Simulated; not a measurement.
# NaBr, r2SCAN: a self-consistent calculation at fixed positions

Program: an electronic-structure code (development build), plane waves with its own PAW datasets. The cell matches entry 1011315 of the Crystallography Open Database, at 1.024 times its volume per atom.

## Input

Lengths are in Å, energies in eV and positions fractional. Keys for the starting density, mixing and convergence are left out.

```yaml
crystal:
  lattice:
    - [0.0, 3.00416758, 3.00416758]
    - [3.00416758, 0.0, 3.00416758]
    - [3.00416758, 3.00416758, 0.0]
  atoms:
    - { symbol: Na, position: [0.0, 0.0, 0.0] }
    - { symbol: Br, position: [0.5, 0.5, 0.5] }
kpoints:
  mp_grid: { grid: [5, 5, 5], shift: [0.0, 0.0, 0.0] }
magnetization:
  spin_polarized: false
scf:
  occupations: { method: fermi_dirac }
  lower_state_search: "off"
hamiltonian:
  pseudopotentials: { kind: paw }
  xc: r2scan
basis:
  ecutwfc: 500
```

## Result

- Free energy: -4285.0833 eV per cell, -2142.5417 eV per atom (its zero depends on the PAW datasets)
- Energy extrapolated to zero smearing: -4285.0833 eV per cell
- Valence electrons: 16
- k-points at the start of the run: 10
- Spin: not polarised

Electrons near each atom are the smooth valence density's integral over a sphere (radii in Å: Na 1.40, Br 1.40). The spheres may overlap, only waves up to 11 Å⁻¹ are summed, and the values aren't ionic charges.

| Atom | Electrons |
|---|---|
| Na 1 | 8.19 |
| Br 2 | 6.13 |

Long-wave Fourier components of the smooth valence density, as its integral over the cell times exp(-iG·r), in electrons:

| h k l | d, Å | Re | Im |
|---|---|---|---|
| 0 0 1 | 3.469 | 3.32 | 0.00 |
| 0 1 0 | 3.469 | 3.32 | 0.00 |
| 1 0 0 | 3.469 | 3.32 | 0.00 |
| 1 1 1 | 3.469 | 3.32 | 0.00 |
| 0 1 1 | 3.004 | 9.55 | 0.00 |
| 1 0 1 | 3.004 | 9.55 | 0.00 |
| 1 1 0 | 3.004 | 9.55 | 0.00 |
| 0 1 -1 | 2.124 | 6.59 | 0.00 |
| 1 0 -1 | 2.124 | 6.59 | 0.00 |
| 1 1 2 | 2.124 | 6.59 | 0.00 |
| 1 2 1 | 2.124 | 6.59 | 0.00 |
| 1 -1 0 | 2.124 | 6.59 | 0.00 |
| 2 1 1 | 2.124 | 6.59 | 0.00 |
| 0 1 2 | 1.812 | 4.60 | 0.00 |

This state isn't known to be the ground state.
